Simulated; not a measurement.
# PbRb2P6, HSE06: a self-consistent calculation at fixed positions

Program: an electronic-structure code (development build), plane waves with its own PAW datasets. The cell is a known structure type with other elements put in, at an estimated volume. It was generated, and needn't be a real material.

## Input

Lengths are in Å, energies in eV and positions fractional. Keys for the starting density, mixing and convergence are left out.

```yaml
crystal:
  lattice:
    - [0.0, 4.86834, 4.86834]
    - [4.86834, 0.0, 4.86834]
    - [4.86834, 4.86834, 0.0]
  atoms:
    - { symbol: Pb, position: [0.0, 0.0, 0.0] }
    - { symbol: Rb, position: [0.25, 0.25, 0.25] }
    - { symbol: Rb, position: [0.75, 0.75, 0.75] }
    - { symbol: P, position: [0.755, 0.245, 0.245] }
    - { symbol: P, position: [0.245, 0.755, 0.245] }
    - { symbol: P, position: [0.245, 0.755, 0.755] }
    - { symbol: P, position: [0.755, 0.245, 0.755] }
    - { symbol: P, position: [0.245, 0.245, 0.755] }
    - { symbol: P, position: [0.755, 0.755, 0.245] }
kpoints:
  mp_grid: { grid: [2, 2, 2], shift: [0, 0, 0] }
magnetization:
  spin_polarized: false
scf:
  occupations: { method: fermi_dirac, width: 0.0416 }
hamiltonian:
  pseudopotentials: { kind: paw }
  xc: hse06
basis:
  ecutwfc: 420
```

## Result

The hybrid ran on the mesh above. Its free energy and density were then corrected to a 3×3×3 mesh, by adding the change that a PBE run showed between the two meshes.

- Free energy: -22973.8177 eV per cell, -2552.6464 eV per atom (its zero depends on the PAW datasets)
- Valence electrons: 62
- k-points at the start of the run: 3
- Spin: not polarised

Electrons near each atom are the smooth valence density's integral over a sphere (radii in Å: Pb 1.40, Rb 1.40, P 1.39). The spheres may overlap, only waves up to 11 Å⁻¹ are summed, and the values aren't ionic charges.

| Atom | Electrons |
|---|---|
| Pb 1 | 12.79 |
| Rb 2 | 7.51 |
| Rb 3 | 7.51 |
| P 4 | 4.13 |
| P 5 | 4.13 |
| P 6 | 4.13 |
| P 7 | 4.13 |
| P 8 | 4.13 |
| P 9 | 4.13 |

Long-wave Fourier components of the smooth valence density, as its integral over the cell times exp(-iG·r), in electrons:

| h k l | d, Å | Re | Im |
|---|---|---|---|
| 0 0 1 | 5.622 | 12.0 | 0.00 |
| 0 1 0 | 5.622 | 12.0 | 0.00 |
| 1 0 0 | 5.622 | 12.0 | 0.00 |
| 1 1 1 | 5.622 | 12.0 | 0.00 |
| 0 1 1 | 4.868 | 4.40 | 0.00 |
| 1 0 1 | 4.868 | 4.40 | 0.00 |
| 1 1 0 | 4.868 | 4.40 | 0.00 |
| 0 1 -1 | 3.442 | 13.7 | 0.00 |
| 1 0 -1 | 3.442 | 13.7 | 0.00 |
| 1 1 2 | 3.442 | 13.7 | 0.00 |
| 1 2 1 | 3.442 | 13.7 | 0.00 |
| 1 -1 0 | 3.442 | 13.7 | 0.00 |
| 2 1 1 | 3.442 | 13.7 | 0.00 |
| 0 1 2 | 2.936 | 7.19 | 0.00 |

This state isn't known to be the ground state.
